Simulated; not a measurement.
# Ge4S4, r2SCAN: a self-consistent calculation at fixed positions

Program: an electronic-structure code (development build), plane waves with its own PAW datasets. The cell is a slab in vacuum. It was generated, and needn't be a real material.

## Input

Lengths are in Å, energies in eV and positions fractional. Keys for the starting density, mixing and convergence are left out.

```yaml
crystal:
  lattice:
    - [3.761972, 0.0, 0.0]
    - [-0.076115, -10.752191, 0.0]
    - [0.0, 0.0, 20.35033346]
  atoms:
    - { symbol: Ge, position: [0.247408, 0.63037, 0.52848682] }
    - { symbol: Ge, position: [0.734712, 0.874163, 0.41768357] }
    - { symbol: Ge, position: [0.213063, 0.126671, 0.47123883] }
    - { symbol: Ge, position: [0.740455, 0.381015, 0.58231643] }
    - { symbol: S, position: [0.268291, 0.854763, 0.55143888] }
    - { symbol: S, position: [0.746495, 0.667597, 0.4421142] }
    - { symbol: S, position: [0.25198, 0.361922, 0.44212821] }
    - { symbol: S, position: [0.725601, 0.161475, 0.55352355] }
kpoints:
  mp_grid: { grid: [5, 2, 1], shift: [0.5, 0.0, 0.0] }
magnetization:
  spin_polarized: false
scf:
  occupations: { method: fermi_dirac }
  lower_state_search: "off"
hamiltonian:
  pseudopotentials: { kind: paw }
  xc: r2scan
efield:
  axis: 3
  dipole_correction: true
basis:
  ecutwfc: 500
```

## Result

- Free energy: -20830.4475 eV per cell, -2603.8059 eV per atom (its zero depends on the PAW datasets)
- Energy extrapolated to zero smearing: -20830.3383 eV per cell
- Valence electrons: 80
- k-points at the start of the run: 6
- Spin: not polarised

Electrons near each atom are the smooth valence density's integral over a sphere (radii in Å: Ge 1.40, S 1.32). The spheres may overlap, only waves up to 11 Å⁻¹ are summed, and the values aren't ionic charges.

| Atom | Electrons |
|---|---|
| Ge 1 | 12.52 |
| Ge 2 | 12.46 |
| Ge 3 | 12.50 |
| Ge 4 | 12.34 |
| S 5 | 5.05 |
| S 6 | 5.27 |
| S 7 | 4.96 |
| S 8 | 5.24 |

Long-wave Fourier components of the smooth valence density, as its integral over the cell times exp(-iG·r), in electrons:

| h k l | d, Å | Re | Im |
|---|---|---|---|
| 0 0 1 | 20.350 | -73.5 | -0.41 |
| 0 1 0 | 10.752 | -0.18 | 0.89 |
| 0 0 2 | 10.175 | 55.9 | 0.63 |
| 0 1 1 | 9.507 | 5.97 | -9.01 |
| 0 1 -1 | 9.507 | -5.85 | 7.35 |
| 0 1 2 | 7.391 | -9.04 | 14.9 |
| 0 1 -2 | 7.391 | 9.53 | -13.5 |
| 0 0 3 | 6.783 | -32.7 | -0.58 |
| 0 1 3 | 5.737 | 7.97 | -17.1 |
| 0 1 -3 | 5.737 | -9.21 | 16.3 |
| 0 2 0 | 5.376 | -6.51 | 1.04 |
| 0 2 1 | 5.198 | 6.27 | 2.20 |
| 0 2 -1 | 5.198 | 6.02 | 1.27 |
| 0 0 4 | 5.088 | 9.81 | 0.28 |

This state isn't known to be the ground state.
